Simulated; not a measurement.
# Sr2Rh3Os, PBE: a self-consistent calculation at fixed positions

Program: an electronic-structure code (development build), plane waves with its own PAW datasets. The cell is a crystal's, with a point defect. It was generated, and needn't be a real material.

## Input

Lengths are in Å, energies in eV and positions fractional. Keys for the starting density, mixing and convergence are left out.

```yaml
crystal:
  lattice:
    - [0.01419, 3.915423, 3.942141]
    - [3.936994, 0.022161, 3.93417]
    - [3.966934, 3.937393, -0.00778]
  atoms:
    - { symbol: Sr, position: [0.969103, 0.007044, 0.03303] }
    - { symbol: Sr, position: [0.225366, 0.266231, 0.225963] }
    - { symbol: Rh, position: [0.620938, 0.599509, 0.640945] }
    - { symbol: Rh, position: [0.152531, 0.625361, 0.626291] }
    - { symbol: Os, position: [0.613552, 0.633924, 0.110886] }
    - { symbol: Rh, position: [0.640114, 0.102118, 0.618485] }
kpoints:
  mp_grid: { grid: [4, 4, 4], shift: [0.5, 0.5, 0.5] }
magnetization:
  spin_polarized: false
scf:
  occupations: { method: fermi_dirac }
  lower_state_search: "off"
hamiltonian:
  pseudopotentials: { kind: paw }
  xc: pbe
basis:
  ecutwfc: 420
```

## Result

- Free energy: -37681.5853 eV per cell, -6280.2642 eV per atom (its zero depends on the PAW datasets)
- Energy extrapolated to zero smearing: -37681.4694 eV per cell
- Valence electrons: 87
- k-points at the start of the run: 32
- Spin: not polarised

Electrons near each atom are the smooth valence density's integral over a sphere (radii in Å: Sr 1.40, Rh 1.40, Os 1.40). The spheres may overlap, only waves up to 11 Å⁻¹ are summed, and the values aren't ionic charges.

| Atom | Electrons |
|---|---|
| Sr 1 | 8.18 |
| Sr 2 | 8.19 |
| Rh 3 | 16.19 |
| Rh 4 | 16.19 |
| Os 5 | 14.65 |
| Rh 6 | 16.18 |

Long-wave Fourier components of the smooth valence density, as its integral over the cell times exp(-iG·r), in electrons:

| h k l | d, Å | Re | Im |
|---|---|---|---|
| 0 0 1 | 4.566 | -11.3 | 13.7 |
| 1 1 1 | 4.554 | -13.6 | -11.1 |
| 1 0 0 | 4.532 | -12.4 | 11.5 |
| 0 1 0 | 4.519 | -11.9 | 11.7 |
| 0 1 1 | 3.945 | -2.30 | -3.54 |
| 1 1 0 | 3.942 | 4.12 | 2.10 |
| 1 0 1 | 3.915 | -0.87 | -3.73 |
| 1 1 2 | 2.795 | 9.44 | -1.72 |
| 1 0 -1 | 2.794 | 9.59 | 3.41 |
| 1 2 1 | 2.783 | 6.96 | -6.20 |
| 2 1 1 | 2.778 | 6.82 | 5.82 |
| 0 1 -1 | 2.778 | 9.48 | 2.42 |
| 1 -1 0 | 2.763 | 6.52 | 5.83 |
| 0 1 2 | 2.387 | 14.4 | 11.7 |

This state isn't known to be the ground state.
